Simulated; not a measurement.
# Li2ZrSeO6, a composed functional: a self-consistent calculation at fixed positions

Program: an electronic-structure code (development build), plane waves with its own PAW datasets. The cell is a known structure type with other elements put in, then strained and with its atoms displaced. It was generated, and needn't be a real material.

## Input

Lengths are in Å, energies in eV and positions fractional. Keys for the starting density, mixing and convergence are left out.

```yaml
crystal:
  lattice:
    - [2.576912, 4.429623, 0.05311]
    - [-2.61827, 4.453501, 0.012779]
    - [-2.568491, 1.526407, 4.473818]
  atoms:
    - { symbol: Li, position: [0.255646, 0.496282, 0.831261] }
    - { symbol: Li, position: [0.80922, 0.4144, 0.284496] }
    - { symbol: Zr, position: [0.015755, 0.983871, 0.018658] }
    - { symbol: Se, position: [0.51828, 0.005188, 0.459655] }
    - { symbol: O, position: [0.139587, 0.168575, 0.214377] }
    - { symbol: O, position: [0.674859, 0.944152, 0.175706] }
    - { symbol: O, position: [0.362124, 0.515275, 0.230958] }
    - { symbol: O, position: [0.226931, 0.182466, 0.756401] }
    - { symbol: O, position: [0.592066, 0.489286, 0.718757] }
    - { symbol: O, position: [0.961313, 0.829596, 0.744321] }
kpoints:
  mp_grid: { grid: [3, 3, 2], shift: [0, 0, 0] }
magnetization:
  spin_polarized: false
scf:
  occupations: { method: fermi_dirac, width: 0.0398 }
hamiltonian:
  pseudopotentials: { kind: paw }
  xc: { preset: r2scan0, exx: 0.105 }
basis:
  ecutwfc: 500
```

## Result

The hybrid ran on the mesh above. Its free energy and density were then corrected to a 4×5×4 mesh, by adding the change that an r2SCAN run showed between the two meshes.

- Free energy: -13491.5590 eV per cell, -1349.1559 eV per atom (its zero depends on the PAW datasets)
- Valence electrons: 70
- k-points at the start of the run: 10
- Spin: not polarised

Electrons near each atom are the smooth valence density's integral over a sphere (radii in Å: Li 1.40, Zr 1.40, Se 1.40, O 0.95). The spheres may overlap, only waves up to 11 Å⁻¹ are summed, and the values aren't ionic charges.

| Atom | Electrons |
|---|---|
| Li 1 | 5.75 |
| Li 2 | 3.58 |
| Zr 3 | 11.00 |
| Se 4 | 15.42 |
| O 5 | 5.82 |
| O 6 | 5.80 |
| O 7 | 5.80 |
| O 8 | 5.63 |
| O 9 | 5.61 |
| O 10 | 5.71 |

Long-wave Fourier components of the smooth valence density, as its integral over the cell times exp(-iG·r), in electrons:

| h k l | d, Å | Re | Im |
|---|---|---|---|
| 0 0 1 | 4.482 | -0.37 | -3.53 |
| 1 0 0 | 4.265 | -4.69 | -4.09 |
| 0 1 1 | 4.262 | -4.62 | -5.35 |
| 1 1 0 | 4.198 | -4.48 | 3.87 |
| 0 1 0 | 3.752 | 16.7 | -3.43 |
| 1 1 1 | 3.732 | 14.4 | 5.48 |
| 1 0 -1 | 3.684 | 16.6 | -8.44 |
| 1 0 1 | 2.714 | 15.7 | 1.23 |
| 0 1 2 | 2.686 | 16.6 | 3.36 |
| 1 1 -1 | 2.661 | 13.2 | -3.05 |
| 1 -1 -1 | 2.597 | 3.09 | -5.05 |
| 1 2 1 | 2.583 | 6.88 | 1.00 |
| 2 1 0 | 2.562 | 8.34 | -1.95 |
| 1 1 2 | 2.316 | -4.81 | -3.53 |

This state isn't known to be the ground state.
